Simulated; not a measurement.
# Cd8As8, r2SCAN: a self-consistent calculation at fixed positions

Program: an electronic-structure code (development build), plane waves with its own PAW datasets. The cell is a known structure type with other elements put in, at an estimated volume. It was generated, and needn't be a real material.

## Input

Lengths are in Å, energies in eV and positions fractional. Keys for the starting density, mixing and convergence are left out.

```yaml
crystal:
  lattice:
    - [6.204182, 0.0, 0.0]
    - [0.0, 7.912705, 0.0]
    - [0.0, 0.0, 8.174448]
  atoms:
    - { symbol: Cd, position: [0.456, 0.119, 0.872] }
    - { symbol: Cd, position: [0.044, 0.881, 0.372] }
    - { symbol: Cd, position: [0.956, 0.381, 0.128] }
    - { symbol: Cd, position: [0.544, 0.619, 0.628] }
    - { symbol: Cd, position: [0.544, 0.881, 0.128] }
    - { symbol: Cd, position: [0.956, 0.119, 0.628] }
    - { symbol: Cd, position: [0.044, 0.619, 0.872] }
    - { symbol: Cd, position: [0.456, 0.381, 0.372] }
    - { symbol: As, position: [0.136, 0.072, 0.108] }
    - { symbol: As, position: [0.364, 0.928, 0.608] }
    - { symbol: As, position: [0.636, 0.428, 0.892] }
    - { symbol: As, position: [0.864, 0.572, 0.392] }
    - { symbol: As, position: [0.864, 0.928, 0.892] }
    - { symbol: As, position: [0.636, 0.072, 0.392] }
    - { symbol: As, position: [0.364, 0.572, 0.108] }
    - { symbol: As, position: [0.136, 0.428, 0.608] }
kpoints:
  mp_grid: { grid: [3, 3, 3], shift: [0.0, 0.5, 0.5] }
magnetization:
  spin_polarized: false
scf:
  occupations: { method: fermi_dirac, width: 0.0926 }
  lower_state_search: "off"
hamiltonian:
  pseudopotentials: { kind: paw }
  xc: r2scan
basis:
  ecutwfc: 500
```

## Result

- Free energy: -105063.6637 eV per cell, -6566.4790 eV per atom (its zero depends on the PAW datasets)
- Energy extrapolated to zero smearing: -105063.6589 eV per cell
- Valence electrons: 280
- k-points at the start of the run: 8
- Spin: not polarised

Electrons near each atom are the smooth valence density's integral over a sphere (radii in Å: Cd 1.40, As 1.40). The spheres may overlap, only waves up to 11 Å⁻¹ are summed, and the values aren't ionic charges.

| Atom | Electrons |
|---|---|
| Cd 1 | 18.71 |
| Cd 2 | 18.71 |
| Cd 3 | 18.71 |
| Cd 4 | 18.71 |
| Cd 5 | 18.71 |
| Cd 6 | 18.71 |
| Cd 7 | 18.71 |
| Cd 8 | 18.71 |
| As 9 | 13.97 |
| As 10 | 13.97 |
| As 11 | 13.97 |
| As 12 | 13.97 |
| As 13 | 13.97 |
| As 14 | 13.97 |
| As 15 | 13.97 |
| As 16 | 13.97 |

Long-wave Fourier components of the smooth valence density, as its integral over the cell times exp(-iG·r), in electrons:

| h k l | d, Å | Re | Im |
|---|---|---|---|
| 1 1 1 | 4.192 | -18.5 | 0.00 |
| 1 1 -1 | 4.192 | -18.5 | 0.00 |
| 1 -1 1 | 4.192 | -18.5 | 0.00 |
| 1 -1 -1 | 4.192 | -18.5 | 0.00 |
| 0 0 2 | 4.087 | 15.5 | 0.00 |
| 0 2 0 | 3.956 | 67.3 | 0.00 |
| 0 2 1 | 3.561 | 41.5 | 0.00 |
| 0 2 -1 | 3.561 | -41.5 | 0.00 |
| 1 0 2 | 3.413 | -32.6 | 0.00 |
| 1 0 -2 | 3.413 | 32.6 | 0.00 |
| 1 1 2 | 3.134 | -95.6 | 0.00 |
| 1 1 -2 | 3.134 | 95.6 | 0.00 |
| 1 -1 2 | 3.134 | 95.6 | 0.00 |
| 1 -1 -2 | 3.134 | -95.6 | 0.00 |

This state isn't known to be the ground state.
